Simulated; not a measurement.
# Ba2Co2S4, r2SCAN: a self-consistent calculation at fixed positions

Program: an electronic-structure code (development build), plane waves with its own PAW datasets. The cell matches entry 1005029 of the Crystallography Open Database, at 0.979 times its volume per atom.

## Input

Lengths are in Å, energies in eV and positions fractional. Keys for the starting density, mixing and convergence are left out.

```yaml
crystal:
  lattice:
    - [4.5351703, 0.0, 0.0]
    - [0.0, 4.5351703, 0.0]
    - [0.0, 0.0, 8.87773485]
  atoms:
    - { symbol: Ba, position: [0.25, 0.25, 0.6975] }
    - { symbol: Ba, position: [0.75, 0.75, 0.3025] }
    - { symbol: Co, position: [0.25, 0.25, 0.0933] }
    - { symbol: Co, position: [0.75, 0.75, 0.9067] }
    - { symbol: S, position: [0.25, 0.25, 0.3488] }
    - { symbol: S, position: [0.75, 0.75, 0.6512] }
    - { symbol: S, position: [0.75, 0.25, 0.0] }
    - { symbol: S, position: [0.25, 0.75, 0.0] }
kpoints:
  mp_grid: { grid: [4, 4, 2], shift: [0.0, 0.0, 0.5] }
magnetization:
  spin_polarized: false
scf:
  occupations: { method: fermi_dirac }
  lower_state_search: "off"
hamiltonian:
  pseudopotentials: { kind: paw }
  xc: r2scan
basis:
  ecutwfc: 500
```

## Result

- Free energy: -25825.2577 eV per cell, -3228.1572 eV per atom (its zero depends on the PAW datasets)
- Energy extrapolated to zero smearing: -25825.1466 eV per cell
- Valence electrons: 78
- k-points at the start of the run: 6
- Spin: not polarised

Electrons near each atom are the smooth valence density's integral over a sphere (radii in Å: Ba 1.40, Co 1.39, S 1.32). The spheres may overlap, only waves up to 11 Å⁻¹ are summed, and the values aren't ionic charges.

| Atom | Electrons |
|---|---|
| Ba 1 | 7.36 |
| Ba 2 | 7.36 |
| Co 3 | 16.65 |
| Co 4 | 16.65 |
| S 5 | 5.38 |
| S 6 | 5.38 |
| S 7 | 5.37 |
| S 8 | 5.37 |

Long-wave Fourier components of the smooth valence density, as its integral over the cell times exp(-iG·r), in electrons:

| h k l | d, Å | Re | Im |
|---|---|---|---|
| 0 0 1 | 8.878 | 26.1 | 0.00 |
| 0 0 2 | 4.439 | 7.70 | 0.00 |
| 0 1 1 | 4.039 | -12.2 | 0.00 |
| 0 1 -1 | 4.039 | 12.2 | 0.00 |
| 1 0 1 | 4.039 | -12.2 | 0.00 |
| 1 0 -1 | 4.039 | 12.2 | 0.00 |
| 1 1 0 | 3.207 | -33.8 | 0.00 |
| 1 -1 0 | 3.207 | 33.8 | 0.00 |
| 0 1 2 | 3.172 | -22.8 | 0.00 |
| 0 1 -2 | 3.172 | 22.8 | 0.00 |
| 1 0 2 | 3.172 | -22.8 | 0.00 |
| 1 0 -2 | 3.172 | 22.8 | 0.00 |
| 1 1 1 | 3.016 | -10.4 | 0.00 |
| 1 1 -1 | 3.016 | -10.4 | 0.00 |

This state isn't known to be the ground state.
